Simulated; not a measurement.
# Si2Pd2Yb2, r2SCAN: a self-consistent calculation at fixed positions

Program: an electronic-structure code (development build), plane waves with its own PAW datasets. The cell is a known structure type with other elements put in, then strained and with its atoms displaced. It was generated, and needn't be a real material.

## Input

Lengths are in Å, energies in eV and positions fractional. Keys for the starting density, mixing and convergence are left out.

```yaml
crystal:
  lattice:
    - [-2.173454, 3.3561, 3.699496]
    - [4.192849, -0.061595, -0.032332]
    - [2.075073, 3.311126, -3.714913]
  atoms:
    - { symbol: Si, position: [0.635337, 0.353039, 0.969778] }
    - { symbol: Si, position: [0.017157, 0.352152, 0.340823] }
    - { symbol: Pd, position: [0.241744, 0.005929, 0.208717] }
    - { symbol: Pd, position: [0.79737, 0.023286, 0.782003] }
    - { symbol: Yb, position: [0.628917, 0.617534, 0.360294] }
    - { symbol: Yb, position: [0.200185, 0.715019, 0.783593] }
kpoints:
  mp_grid: { grid: [4, 5, 4], shift: [0.0, 0.0, 0.0] }
magnetization:
  spin_polarized: false
scf:
  occupations: { method: methfessel_paxton, width: 0.091 }
  lower_state_search: "off"
hamiltonian:
  pseudopotentials: { kind: paw }
  xc: r2scan
basis:
  ecutwfc: 500
```

## Result

- Free energy: -42866.4206 eV per cell, -7144.4034 eV per atom (its zero depends on the PAW datasets)
- Energy extrapolated to zero smearing: -42866.4228 eV per cell
- Valence electrons: 92
- k-points at the start of the run: 42
- Spin: not polarised

Electrons near each atom are the smooth valence density's integral over a sphere (radii in Å: Si 1.40, Pd 1.40, Yb 1.40). The spheres may overlap, only waves up to 11 Å⁻¹ are summed, and the values aren't ionic charges.

| Atom | Electrons |
|---|---|
| Si 1 | 3.73 |
| Si 2 | 3.62 |
| Pd 3 | 17.66 |
| Pd 4 | 17.60 |
| Yb 5 | 22.23 |
| Yb 6 | 22.18 |

Long-wave Fourier components of the smooth valence density, as its integral over the cell times exp(-iG·r), in electrons:

| h k l | d, Å | Re | Im |
|---|---|---|---|
| 0 0 1 | 4.959 | -0.68 | 2.74 |
| 1 0 0 | 4.935 | -1.69 | -3.57 |
| 1 0 -1 | 3.691 | 6.80 | -28.4 |
| 1 -1 -1 | 3.669 | 9.03 | 27.5 |
| 0 1 0 | 3.621 | 6.97 | 24.8 |
| 1 -1 0 | 3.596 | 1.95 | -3.28 |
| 0 1 1 | 3.502 | 5.83 | 1.95 |
| 1 0 1 | 3.333 | 9.51 | 4.89 |
| 2 -1 -1 | 2.589 | 10.9 | -6.55 |
| 0 1 -1 | 2.562 | 16.4 | -9.50 |
| 1 -1 -2 | 2.560 | 16.1 | -8.03 |
| 1 1 0 | 2.521 | 17.5 | -8.52 |
| 2 -1 0 | 2.496 | -33.3 | 28.2 |
| 1 -1 1 | 2.487 | -29.6 | -25.4 |

This state isn't known to be the ground state.
